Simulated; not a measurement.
# Nd2Cu2Ga6, PBE +U: a self-consistent calculation at fixed positions

Program: an electronic-structure code (development build), plane waves with its own PAW datasets. The cell is strained, with displaced atoms. It was generated, and needn't be a real material.

## Input

Lengths are in Å, energies in eV and positions fractional. Keys for the starting density, mixing and convergence are left out.

```yaml
crystal:
  lattice:
    - [-1.995633, 2.08681, 5.079851]
    - [4.191826, 0.04016, 0.064587]
    - [0.08032, 8.215172, 0.085521]
  atoms:
    - { symbol: Nd, position: [0.13166, 0.539331, 0.220566], spin: 3.0 }
    - { symbol: Nd, position: [0.151643, 0.56528, 0.702964], spin: 3.0 }
    - { symbol: Cu, position: [0.369871, 0.224956, 0.892237], spin: 1.0 }
    - { symbol: Cu, position: [0.337229, 0.162352, 0.434217], spin: 1.0 }
    - { symbol: Ga, position: [0.883363, 0.968504, 0.525919], spin: 0.0 }
    - { symbol: Ga, position: [0.921201, 0.946747, 0.020638], spin: 0.0 }
    - { symbol: Ga, position: [0.640668, 0.318686, 0.575545], spin: 0.0 }
    - { symbol: Ga, position: [0.648444, 0.366979, 0.093878], spin: 0.0 }
    - { symbol: Ga, position: [0.630238, 0.833848, 0.857446], spin: 0.0 }
    - { symbol: Ga, position: [0.615993, 0.776854, 0.35083], spin: 0.0 }
kpoints:
  mp_grid: { grid: [4, 5, 3], shift: [0.0, 0.5, 0.5] }
magnetization:
  spin_polarized: true
scf:
  occupations: { method: fermi_dirac }
hamiltonian:
  pseudopotentials: { kind: paw }
  xc: pbe
  hubbard:
    projectors: all-electron-ortho-atomic
    sites:
      - { species: Cu, l: d, u_eff: 1.62 }
      - { species: Nd, l: f, u_eff: 3.69 }
basis:
  ecutwfc: 420
```

## Result

- Free energy: -50612.4974 eV per cell, -5061.2497 eV per atom (its zero depends on the PAW datasets)
- Energy extrapolated to zero smearing: -50612.4351 eV per cell
- Valence electrons: 144
- k-points at the start of the run: 31
- Spin: collinear
- Total spin moment of the cell: about 6.3 μB

Electrons near each atom are the smooth valence density's integral over a sphere (radii in Å: Nd 1.40, Cu 1.40, Ga 1.40). The spheres may overlap, only waves up to 11 Å⁻¹ are summed, and the values aren't ionic charges. The spin moments are the program's own, from other spheres that don't overlap.

| Atom | Electrons | Spin moment, μB |
|---|---|---|
| Nd 1 | 11.56 | 3.06 |
| Nd 2 | 11.52 | 3.04 |
| Cu 3 | 18.85 | 0.00 |
| Cu 4 | 18.90 | 0.00 |
| Ga 5 | 12.54 | -0.01 |
| Ga 6 | 12.44 | -0.01 |
| Ga 7 | 12.40 | 0.00 |
| Ga 8 | 12.21 | 0.00 |
| Ga 9 | 12.25 | 0.00 |
| Ga 10 | 12.32 | -0.01 |

Long-wave Fourier components of the smooth valence density, as its integral over the cell times exp(-iG·r), in electrons:

| h k l | d, Å | Re | Im |
|---|---|---|---|
| 0 0 1 | 7.563 | -4.03 | 2.65 |
| 1 0 1 | 5.284 | 3.81 | -0.57 |
| 1 0 0 | 5.088 | -19.3 | 2.90 |
| 0 1 0 | 3.917 | 10.3 | -16.7 |
| 1 0 2 | 3.835 | 15.3 | -14.6 |
| 1 -1 0 | 3.833 | 23.7 | -11.8 |
| 0 0 2 | 3.781 | 23.6 | 15.8 |
| 0 1 1 | 3.723 | -0.39 | 6.09 |
| 1 -1 1 | 3.632 | 3.86 | 0.51 |
| 1 0 -1 | 3.618 | -1.40 | 5.89 |
| 0 1 -1 | 3.276 | -9.25 | -1.07 |
| 1 -1 -1 | 3.239 | 3.81 | -0.23 |
| 0 1 2 | 2.961 | 24.2 | 0.66 |
| 1 -1 2 | 2.905 | 21.4 | 1.97 |

This state isn't known to be the ground state. An open f shell has many self-consistent states, and a run often ends in a higher one.
